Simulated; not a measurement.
# Cr4Se4H2Hf, r2SCAN: a self-consistent calculation at fixed positions

Program: an electronic-structure code (development build), plane waves with its own PAW datasets. The cell is a stack of two films. It was generated, and needn't be a real material.

## Input

Lengths are in Å, energies in eV and positions fractional. Keys for the starting density, mixing and convergence are left out.

```yaml
crystal:
  lattice:
    - [3.353535, -0.067269, 0.049357]
    - [-1.641739, 2.981043, -0.01918]
    - [0.230517, 0.021791, 16.05956]
  atoms:
    - { symbol: Cr, position: [0.337661, 0.080395, 0.166492] }
    - { symbol: Cr, position: [0.72227, 0.703396, 0.364556] }
    - { symbol: Cr, position: [0.055102, 0.437662, 0.552484] }
    - { symbol: Cr, position: [0.44441, 0.120671, 0.755336] }
    - { symbol: Se, position: [0.724136, 0.772177, 0.045505] }
    - { symbol: Se, position: [0.079308, 0.421769, 0.246895] }
    - { symbol: Se, position: [0.353996, 0.120006, 0.44916] }
    - { symbol: Se, position: [0.633967, 0.651375, 0.654726] }
    - { symbol: H, position: [0.202857, 0.543824, 0.872598] }
    - { symbol: H, position: [0.363747, 0.121383, 0.931435] }
    - { symbol: Hf, position: [0.770194, 0.779603, 0.909281] }
kpoints:
  mp_grid: { grid: [6, 6, 2], shift: [0.5, 0.5, 0.0] }
magnetization:
  spin_polarized: false
scf:
  occupations: { method: fermi_dirac }
  lower_state_search: "off"
hamiltonian:
  pseudopotentials: { kind: paw }
  xc: r2scan
basis:
  ecutwfc: 500
```

## Result

- Free energy: -51202.4348 eV per cell, -4654.7668 eV per atom (its zero depends on the PAW datasets)
- Energy extrapolated to zero smearing: -51202.1683 eV per cell
- Valence electrons: 148
- k-points at the start of the run: 36
- Spin: not polarised

Electrons near each atom are the smooth valence density's integral over a sphere (radii in Å: Cr 1.40, Se 1.40, H 0.66, Hf 1.40). The spheres may overlap, only waves up to 11 Å⁻¹ are summed, and the values aren't ionic charges.

| Atom | Electrons |
|---|---|
| Cr 1 | 13.57 |
| Cr 2 | 13.56 |
| Cr 3 | 13.40 |
| Cr 4 | 13.20 |
| Se 5 | 15.44 |
| Se 6 | 15.53 |
| Se 7 | 15.58 |
| Se 8 | 15.42 |
| H 9 | 0.74 |
| H 10 | 0.77 |
| Hf 11 | 24.49 |

Long-wave Fourier components of the smooth valence density, as its integral over the cell times exp(-iG·r), in electrons:

| h k l | d, Å | Re | Im |
|---|---|---|---|
| 0 0 1 | 16.054 | -0.01 | -1.25 |
| 0 0 2 | 8.027 | 4.03 | 4.48 |
| 0 0 3 | 5.351 | 0.51 | 10.0 |
| 0 0 4 | 4.014 | -4.41 | 21.0 |
| 0 0 5 | 3.211 | -5.12 | -3.25 |
| 0 1 0 | 2.947 | 0.07 | 18.1 |
| 1 -1 0 | 2.925 | 30.8 | -8.87 |
| 1 0 0 | 2.904 | -10.4 | 15.5 |
| 0 1 1 | 2.901 | 3.83 | 22.7 |
| 0 1 -1 | 2.897 | 24.3 | 19.2 |
| 1 -1 1 | 2.890 | 19.0 | 10.7 |
| 1 0 1 | 2.872 | -15.1 | 7.66 |
| 1 -1 -1 | 2.866 | 14.4 | -4.19 |
| 1 0 -1 | 2.845 | 15.8 | 31.5 |

This state isn't known to be the ground state.
